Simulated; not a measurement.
# Ir4Yb4, PBE: a self-consistent calculation at fixed positions

Program: an electronic-structure code (development build), plane waves with its own PAW datasets. The cell is strained, with displaced atoms. It was generated, and needn't be a real material.

## Input

Lengths are in Å, energies in eV and positions fractional. Keys for the starting density, mixing and convergence are left out.

```yaml
crystal:
  lattice:
    - [3.478056, 3.386236, -3.307774]
    - [-3.56323, 3.562566, 3.39893]
    - [3.31896, 0.002991, 3.151668]
  atoms:
    - { symbol: Ir, position: [0.257784, 0.231897, 0.502446] }
    - { symbol: Ir, position: [0.715951, 0.753906, 0.52179] }
    - { symbol: Ir, position: [0.496646, 0.993982, 0.998519] }
    - { symbol: Ir, position: [0.022529, 0.464587, 0.935504] }
    - { symbol: Yb, position: [0.982733, 0.011106, 0.05834] }
    - { symbol: Yb, position: [0.480231, 0.535798, 0.002662] }
    - { symbol: Yb, position: [0.719984, 0.223657, 0.463702] }
    - { symbol: Yb, position: [0.283537, 0.812372, 0.508177] }
kpoints:
  mp_grid: { grid: [3, 3, 4], shift: [0.5, 0.5, 0.5] }
magnetization:
  spin_polarized: false
scf:
  occupations: { method: fermi_dirac }
  lower_state_search: "off"
hamiltonian:
  pseudopotentials: { kind: paw }
  xc: pbe
basis:
  ecutwfc: 420
```

## Result

- Free energy: -102922.4736 eV per cell, -12865.3092 eV per atom (its zero depends on the PAW datasets)
- Energy extrapolated to zero smearing: -102922.1389 eV per cell
- Valence electrons: 164
- k-points at the start of the run: 18
- Spin: not polarised

Electrons near each atom are the smooth valence density's integral over a sphere (radii in Å: Ir 1.40, Yb 1.40). The spheres may overlap, only waves up to 11 Å⁻¹ are summed, and the values aren't ionic charges.

| Atom | Electrons |
|---|---|
| Ir 1 | 16.01 |
| Ir 2 | 16.00 |
| Ir 3 | 16.11 |
| Ir 4 | 15.91 |
| Yb 5 | 22.33 |
| Yb 6 | 22.36 |
| Yb 7 | 22.36 |
| Yb 8 | 22.48 |

Long-wave Fourier components of the smooth valence density, as its integral over the cell times exp(-iG·r), in electrons:

| h k l | d, Å | Re | Im |
|---|---|---|---|
| 0 1 0 | 5.748 | 14.5 | -0.65 |
| 1 0 0 | 5.554 | -12.2 | -2.92 |
| 1 -1 0 | 4.854 | -0.89 | 12.6 |
| 0 0 1 | 4.571 | -1.77 | -3.53 |
| 0 1 -1 | 3.627 | -5.39 | 12.5 |
| 1 0 1 | 3.584 | 12.8 | -2.93 |
| 0 1 1 | 3.531 | -16.6 | -9.10 |
| 1 0 -1 | 3.477 | 3.00 | 0.04 |
| 1 1 0 | 3.473 | 21.6 | -9.55 |
| 1 -1 1 | 3.414 | 24.0 | 9.65 |
| 1 -1 -1 | 3.247 | 25.2 | 21.0 |
| 1 -2 0 | 2.974 | -5.36 | -12.3 |
| 2 -1 0 | 2.893 | -0.12 | 1.54 |
| 0 2 0 | 2.874 | 3.10 | 0.04 |

This state isn't known to be the ground state.
